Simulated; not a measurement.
# SrCu4Si2, r2SCAN: a self-consistent calculation at fixed positions

Program: an electronic-structure code (development build), plane waves with its own PAW datasets. The cell is a crystal's, with a point defect. It was generated, and needn't be a real material.

## Input

Lengths are in Å, energies in eV and positions fractional. Keys for the starting density, mixing and convergence are left out.

```yaml
crystal:
  lattice:
    - [4.230032, -0.003522, 0.017532]
    - [-2.118066, 3.650737, -0.0011]
    - [0.03289, -2.417068, 7.380104]
  atoms:
    - { symbol: Sr, position: [0.017867, 0.008074, 0.993154] }
    - { symbol: Cu, position: [0.159892, 0.303332, 0.425616] }
    - { symbol: Si, position: [0.865311, 0.686449, 0.565203] }
    - { symbol: Cu, position: [0.434028, 0.861396, 0.312748] }
    - { symbol: Cu, position: [0.552278, 0.133665, 0.696068] }
    - { symbol: Si, position: [0.228269, 0.512678, 0.755469] }
    - { symbol: Cu, position: [0.777792, 0.511486, 0.237581] }
kpoints:
  mp_grid: { grid: [5, 5, 3], shift: [0.0, 0.0, 0.0] }
magnetization:
  spin_polarized: false
scf:
  occupations: { method: fermi_dirac }
  lower_state_search: "off"
hamiltonian:
  pseudopotentials: { kind: paw }
  xc: r2scan
basis:
  ecutwfc: 500
```

## Result

- Free energy: -31357.5779 eV per cell, -4479.6540 eV per atom (its zero depends on the PAW datasets)
- Energy extrapolated to zero smearing: -31357.5401 eV per cell
- Valence electrons: 94
- k-points at the start of the run: 38
- Spin: not polarised

Electrons near each atom are the smooth valence density's integral over a sphere (radii in Å: Sr 1.40, Cu 1.40, Si 1.40). The spheres may overlap, only waves up to 11 Å⁻¹ are summed, and the values aren't ionic charges.

| Atom | Electrons |
|---|---|
| Sr 1 | 8.15 |
| Cu 2 | 18.69 |
| Si 3 | 3.38 |
| Cu 4 | 18.57 |
| Cu 5 | 18.75 |
| Si 6 | 3.46 |
| Cu 7 | 18.64 |

Long-wave Fourier components of the smooth valence density, as its integral over the cell times exp(-iG·r), in electrons:

| h k l | d, Å | Re | Im |
|---|---|---|---|
| 0 0 1 | 7.385 | -22.0 | -20.9 |
| 0 0 2 | 3.692 | -24.7 | 11.1 |
| 1 0 0 | 3.614 | -11.1 | -0.13 |
| 1 -1 0 | 3.610 | -13.7 | -4.25 |
| 0 1 -1 | 3.598 | -13.7 | -5.88 |
| 1 -1 1 | 3.482 | 8.57 | -13.7 |
| 0 1 0 | 3.470 | 3.04 | -11.9 |
| 1 0 -1 | 3.463 | 7.64 | 18.2 |
| 1 0 1 | 3.065 | 6.67 | 5.40 |
| 1 -1 -1 | 3.048 | 2.57 | -8.43 |
| 0 1 -2 | 3.041 | 5.49 | -7.89 |
| 1 -1 2 | 2.830 | 9.49 | 26.0 |
| 0 1 1 | 2.823 | 15.6 | 26.3 |
| 1 0 -2 | 2.808 | 6.90 | -24.5 |

This state isn't known to be the ground state.
